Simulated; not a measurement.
# Ta2S6, PBEsol: a self-consistent calculation at fixed positions

Program: an electronic-structure code (development build), plane waves with its own PAW datasets. The cell is a known structure type with other elements put in, then strained and with its atoms displaced. It was generated, and needn't be a real material.

## Input

Lengths are in Å, energies in eV and positions fractional. Keys for the starting density, mixing and convergence are left out.

```yaml
crystal:
  lattice:
    - [1.632036, 2.800389, 0.091284]
    - [-1.690589, 2.834195, 0.043715]
    - [0.250882, 0.411072, 16.982218]
  atoms:
    - { symbol: Ta, position: [0.381071, 0.314688, 0.248187] }
    - { symbol: Ta, position: [0.667494, 0.644527, 0.757068] }
    - { symbol: S, position: [0.945969, 0.019317, 0.161004] }
    - { symbol: S, position: [0.972739, 0.983525, 0.656658] }
    - { symbol: S, position: [0.085601, 0.968609, 0.355326] }
    - { symbol: S, position: [0.990265, 0.968867, 0.836343] }
    - { symbol: S, position: [0.99062, 0.073862, 0.003577] }
    - { symbol: S, position: [0.003686, 0.008562, 0.505378] }
kpoints:
  mp_grid: { grid: [6, 6, 1], shift: [0.5, 0.5, 0.0] }
magnetization:
  spin_polarized: false
scf:
  occupations: { method: cold, width: 0.0176 }
  lower_state_search: "off"
hamiltonian:
  pseudopotentials: { kind: paw }
  xc: pbesol
basis:
  ecutwfc: 420
```

## Result

- Free energy: -24924.2640 eV per cell, -3115.5330 eV per atom (its zero depends on the PAW datasets)
- Energy extrapolated to zero smearing: -24924.2639 eV per cell
- Valence electrons: 62
- k-points at the start of the run: 18
- Spin: not polarised

Electrons near each atom are the smooth valence density's integral over a sphere (radii in Å: Ta 1.40, S 1.32). The spheres may overlap, only waves up to 11 Å⁻¹ are summed, and the values aren't ionic charges.

| Atom | Electrons |
|---|---|
| Ta 1 | 11.45 |
| Ta 2 | 11.59 |
| S 3 | 5.64 |
| S 4 | 5.36 |
| S 5 | 5.27 |
| S 6 | 5.70 |
| S 7 | 4.78 |
| S 8 | 4.82 |

Long-wave Fourier components of the smooth valence density, as its integral over the cell times exp(-iG·r), in electrons:

| h k l | d, Å | Re | Im |
|---|---|---|---|
| 0 0 1 | 16.962 | 0.00 | 0.37 |
| 0 0 2 | 8.481 | -20.9 | 0.36 |
| 0 0 3 | 5.654 | -2.14 | -1.02 |
| 0 0 4 | 4.240 | 14.8 | -1.27 |
| 0 0 5 | 3.392 | 4.31 | 0.17 |
| 0 1 0 | 2.888 | 7.42 | -1.02 |
| 0 1 -1 | 2.847 | 10.4 | 0.16 |
| 0 1 1 | 2.846 | -11.6 | -2.23 |
| 1 0 0 | 2.833 | 5.61 | 1.41 |
| 0 0 6 | 2.827 | 1.08 | -0.27 |
| 1 0 1 | 2.818 | -10.4 | 3.30 |
| 1 1 0 | 2.814 | 8.62 | 0.03 |
| 1 1 1 | 2.798 | 9.60 | -0.29 |
| 1 0 -1 | 2.772 | 9.58 | -0.59 |

This state isn't known to be the ground state.
